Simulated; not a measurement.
# F11Sb2MnTl, PBE: a self-consistent calculation at fixed positions

Program: an electronic-structure code (development build), plane waves with its own PAW datasets. The cell is a crystal's, with a point defect. It was generated, and needn't be a real material.

## Input

Lengths are in Å, energies in eV and positions fractional. Keys for the starting density, mixing and convergence are left out.

```yaml
crystal:
  lattice:
    - [5.493864, 0.057241, -0.027494]
    - [2.772008, 5.259428, -0.017994]
    - [0.121492, 2.857667, 8.812894]
  atoms:
    - { symbol: F, position: [0.968587, 0.252631, 0.577494] }
    - { symbol: F, position: [0.008414, 0.775057, 0.41738] }
    - { symbol: F, position: [0.984067, 0.200076, 0.883997] }
    - { symbol: F, position: [0.996353, 0.745211, 0.125404] }
    - { symbol: Sb, position: [0.226744, 0.014797, 0.779277] }
    - { symbol: Sb, position: [0.76585, 0.01231, 0.230062] }
    - { symbol: F, position: [0.530854, 0.799464, 0.939844] }
    - { symbol: F, position: [0.4939, 0.230044, 0.067499] }
    - { symbol: Mn, position: [0.486744, 0.537836, 0.488749] }
    - { symbol: Tl, position: [0.421899, 0.79389, 0.625123] }
    - { symbol: F, position: [0.554825, 0.230637, 0.374305] }
    - { symbol: F, position: [0.066852, 0.76841, 0.787978] }
    - { symbol: F, position: [0.955431, 0.193078, 0.199139] }
    - { symbol: F, position: [0.400702, 0.217795, 0.674259] }
    - { symbol: F, position: [0.576936, 0.781275, 0.326936] }
kpoints:
  mp_grid: { grid: [4, 4, 2], shift: [0.5, 0.5, 0.0] }
magnetization:
  spin_polarized: false
scf:
  occupations: { method: fermi_dirac }
  lower_state_search: "off"
hamiltonian:
  pseudopotentials: { kind: paw }
  xc: pbe
total_charge: 1
basis:
  ecutwfc: 420
```

## Result

- Free energy: -37197.7471 eV per cell, -2479.8498 eV per atom (its zero depends on the PAW datasets)
- Energy extrapolated to zero smearing: -37197.5481 eV per cell
- Valence electrons: 134
- k-points at the start of the run: 16
- Spin: not polarised

Electrons near each atom are the smooth valence density's integral over a sphere (radii in Å: F 0.96, Sb 1.40, Mn 1.40, Tl 1.40). The spheres may overlap, only waves up to 11 Å⁻¹ are summed, and the values aren't ionic charges.

| Atom | Electrons |
|---|---|
| F 1 | 6.68 |
| F 2 | 6.72 |
| F 3 | 6.77 |
| F 4 | 6.63 |
| Sb 5 | 14.54 |
| Sb 6 | 14.04 |
| F 7 | 6.68 |
| F 8 | 6.72 |
| Mn 9 | 14.32 |
| Tl 10 | 11.89 |
| F 11 | 6.67 |
| F 12 | 6.66 |
| F 13 | 6.76 |
| F 14 | 6.72 |
| F 15 | 6.67 |

Long-wave Fourier components of the smooth valence density, as its integral over the cell times exp(-iG·r), in electrons:

| h k l | d, Å | Re | Im |
|---|---|---|---|
| 0 0 1 | 8.816 | -14.8 | 1.75 |
| 0 1 1 | 5.049 | 14.2 | -3.67 |
| 0 1 0 | 4.977 | 25.2 | 4.62 |
| 1 1 0 | 4.835 | 17.4 | -4.56 |
| 1 0 0 | 4.785 | -10.3 | -2.43 |
| 1 1 1 | 4.548 | 20.6 | 2.65 |
| 1 0 -1 | 4.480 | -17.1 | 3.35 |
| 0 0 2 | 4.408 | -10.5 | -1.26 |
| 1 1 -1 | 3.985 | -43.1 | 5.54 |
| 1 0 1 | 3.976 | 49.4 | 2.60 |
| 0 1 2 | 3.959 | -40.8 | 3.56 |
| 0 1 -1 | 3.856 | 16.1 | -6.87 |
| 1 1 2 | 3.544 | 10.2 | -1.06 |
| 1 0 -2 | 3.498 | -14.9 | 1.79 |

This state isn't known to be the ground state.
